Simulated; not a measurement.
# VKF3, PBE0: a self-consistent calculation at fixed positions

Program: an electronic-structure code (development build), plane waves with its own PAW datasets. The cell is a known structure type with other elements put in, at an estimated volume. It was generated, and needn't be a real material.

## Input

Lengths are in Å, energies in eV and positions fractional. Keys for the starting density, mixing and convergence are left out.

```yaml
crystal:
  lattice:
    - [4.14537, 0.0, 0.0]
    - [0.0, 4.14537, 0.0]
    - [0.0, 0.0, 4.14537]
  atoms:
    - { symbol: V, position: [0.0, 0.0, 0.0], spin: 2.0 }
    - { symbol: K, position: [0.5, 0.5, 0.5], spin: 0.0 }
    - { symbol: F, position: [0.5, 0.0, 0.0], spin: 0.0 }
    - { symbol: F, position: [0.0, 0.5, 0.0], spin: 0.0 }
    - { symbol: F, position: [0.0, 0.0, 0.5], spin: 0.0 }
kpoints:
  mp_grid: { grid: [4, 4, 4], shift: [0, 0, 0] }
magnetization:
  spin_polarized: true
scf:
  occupations: { method: fermi_dirac }
hamiltonian:
  pseudopotentials: { kind: paw }
  xc: pbe0
basis:
  ecutwfc: 420
```

## Result

- Free energy: -6881.7886 eV per cell, -1376.3577 eV per atom (its zero depends on the PAW datasets)
- Energy extrapolated to zero smearing: -6881.7886 eV per cell
- Valence electrons: 43
- k-points at the start of the run: 10
- Spin: collinear
- Total spin moment of the cell: about 3.0 μB

Electrons near each atom are the smooth valence density's integral over a sphere (radii in Å: V 1.40, K 1.40, F 0.96). The spheres may overlap, only waves up to 11 Å⁻¹ are summed, and the values aren't ionic charges. The spin moments are the program's own, from other spheres that don't overlap.

| Atom | Electrons | Spin moment, μB |
|---|---|---|
| V 1 | 12.29 | 2.27 |
| K 2 | 7.82 | 0.00 |
| F 3 | 6.77 | 0.03 |
| F 4 | 6.77 | 0.03 |
| F 5 | 6.77 | 0.03 |

Long-wave Fourier components of the smooth valence density, as its integral over the cell times exp(-iG·r), in electrons:

| h k l | d, Å | Re | Im |
|---|---|---|---|
| 0 0 1 | 4.145 | 9.88 | 0.00 |
| 0 1 0 | 4.145 | 9.88 | 0.00 |
| 1 0 0 | 4.145 | 9.88 | 0.00 |
| 0 1 1 | 2.931 | 7.72 | 0.00 |
| 0 1 -1 | 2.931 | 7.72 | 0.00 |
| 1 0 1 | 2.931 | 7.72 | 0.00 |
| 1 0 -1 | 2.931 | 7.72 | 0.00 |
| 1 1 0 | 2.931 | 7.72 | 0.00 |
| 1 -1 0 | 2.931 | 7.72 | 0.00 |
| 1 1 1 | 2.393 | -11.2 | 0.00 |
| 1 1 -1 | 2.393 | -11.2 | 0.00 |
| 1 -1 1 | 2.393 | -11.2 | 0.00 |
| 1 -1 -1 | 2.393 | -11.2 | 0.00 |
| 0 0 2 | 2.073 | 21.7 | 0.00 |

This state isn't known to be the ground state. A hybrid can settle in a wrong state on a partly filled d or f shell, so these values are doubtful.
